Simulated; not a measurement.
# AgMnO2, CAM-B3LYP: a self-consistent calculation at fixed positions

Program: an electronic-structure code (development build), plane waves with its own PAW datasets. The cell is a known structure type with other elements put in, at an estimated volume. It was generated, and needn't be a real material.

## Input

Lengths are in Å, energies in eV and positions fractional. Keys for the starting density, mixing and convergence are left out.

```yaml
crystal:
  lattice:
    - [0.0, 3.03669619, 0.0]
    - [2.91139564, -1.5183481, 0.0]
    - [1.56542581, 0.0, -6.00974201]
  atoms:
    - { symbol: Ag, position: [0.5, 0.0, 0.5] }
    - { symbol: Mn, position: [0.0, 0.0, 0.0], spin: 4.5 }
    - { symbol: O, position: [0.416, 0.832, 0.857] }
    - { symbol: O, position: [0.584, 0.168, 0.143] }
kpoints:
  mp_grid: { grid: [7, 6, 3], shift: [0, 0, 0] }
magnetization:
  spin_polarized: true
scf:
  occupations: { method: fermi_dirac }
hamiltonian:
  pseudopotentials: { kind: paw }
  xc: cam_b3lyp
basis:
  ecutwfc: 420
```

## Result

- Free energy: -12652.9712 eV per cell, -3163.2428 eV per atom (its zero depends on the PAW datasets)
- Energy extrapolated to zero smearing: -12652.9712 eV per cell
- Valence electrons: 46
- k-points at the start of the run: 64
- Spin: collinear
- Total spin moment of the cell: about 4.0 μB

Electrons near each atom are the smooth valence density's integral over a sphere (radii in Å: Ag 1.40, Mn 1.40, O 0.95). The spheres may overlap, only waves up to 11 Å⁻¹ are summed, and the values aren't ionic charges. The spin moments are the program's own, from other spheres that don't overlap.

| Atom | Electrons | Spin moment, μB |
|---|---|---|
| Ag 1 | 18.03 | 0.01 |
| Mn 2 | 15.20 | 3.28 |
| O 3 | 5.79 | 0.06 |
| O 4 | 5.79 | 0.06 |

Long-wave Fourier components of the smooth valence density, as its integral over the cell times exp(-iG·r), in electrons:

| h k l | d, Å | Re | Im |
|---|---|---|---|
| 0 0 1 | 6.010 | 3.43 | 0.00 |
| 0 0 2 | 3.005 | 20.9 | 0.00 |
| 0 1 1 | 2.841 | -5.54 | 0.00 |
| 0 1 0 | 2.817 | 26.1 | 0.00 |
| 1 0 0 | 2.673 | -9.27 | 0.00 |
| 1 -1 0 | 2.673 | -9.27 | 0.00 |
| 1 0 1 | 2.559 | 19.2 | 0.00 |
| 1 -1 -1 | 2.559 | 19.2 | 0.00 |
| 0 1 2 | 2.376 | 11.9 | 0.00 |
| 1 0 -1 | 2.341 | 11.9 | 0.00 |
| 1 -1 1 | 2.341 | 11.9 | 0.00 |
| 0 1 -1 | 2.335 | 5.63 | 0.00 |
| 1 0 2 | 2.128 | 3.36 | 0.00 |
| 1 -1 -2 | 2.128 | 3.36 | 0.00 |

This state isn't known to be the ground state.
